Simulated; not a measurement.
# AlNiSb, r2SCAN: a self-consistent calculation at fixed positions

Program: an electronic-structure code (development build), plane waves with its own PAW datasets. The cell is a known structure type with other elements put in, then strained and with its atoms displaced. It was generated, and needn't be a real material.

## Input

Lengths are in Å, energies in eV and positions fractional. Keys for the starting density, mixing and convergence are left out.

```yaml
crystal:
  lattice:
    - [-0.033681, 2.905809, 2.862903]
    - [2.865387, -0.038042, 2.867264]
    - [2.848118, 2.892901, -0.020773]
  atoms:
    - { symbol: Al, position: [0.508531, 0.508446, 0.495881] }
    - { symbol: Ni, position: [0.240311, 0.25836, 0.246817] }
    - { symbol: Sb, position: [0.998089, 0.988785, 0.002498] }
kpoints:
  mp_grid: { grid: [5, 5, 5], shift: [0.0, 0.0, 0.5] }
magnetization:
  spin_polarized: false
scf:
  occupations: { method: fermi_dirac }
  lower_state_search: "off"
hamiltonian:
  pseudopotentials: { kind: paw }
  xc: r2scan
basis:
  ecutwfc: 500
```

## Result

- Free energy: -12885.7830 eV per cell, -4295.2610 eV per atom (its zero depends on the PAW datasets)
- Energy extrapolated to zero smearing: -12885.7710 eV per cell
- Valence electrons: 36
- k-points at the start of the run: 63
- Spin: not polarised

Electrons near each atom are the smooth valence density's integral over a sphere (radii in Å: Al 1.40, Ni 1.38, Sb 1.40). The spheres may overlap, only waves up to 11 Å⁻¹ are summed, and the values aren't ionic charges.

| Atom | Electrons |
|---|---|
| Al 1 | 2.26 |
| Ni 2 | 18.27 |
| Sb 3 | 13.42 |

Long-wave Fourier components of the smooth valence density, as its integral over the cell times exp(-iG·r), in electrons:

| h k l | d, Å | Re | Im |
|---|---|---|---|
| 0 1 0 | 3.358 | 8.16 | -13.7 |
| 1 0 0 | 3.352 | 9.83 | -14.2 |
| 0 0 1 | 3.332 | 9.19 | -14.6 |
| 1 1 1 | 3.300 | 8.44 | 15.0 |
| 1 0 1 | 2.918 | -4.34 | -1.14 |
| 1 1 0 | 2.875 | -4.45 | 0.55 |
| 0 1 1 | 2.873 | -4.43 | 0.90 |
| 1 -1 0 | 2.066 | 16.6 | 0.86 |
| 0 1 -1 | 2.057 | 16.5 | -0.25 |
| 2 1 1 | 2.039 | 16.4 | 1.43 |
| 1 0 -1 | 2.038 | 16.4 | 0.60 |
| 1 1 2 | 2.030 | 16.4 | 0.82 |
| 1 2 1 | 2.026 | 16.3 | 0.57 |
| 1 -1 1 | 1.767 | 6.40 | -9.55 |

This state isn't known to be the ground state.
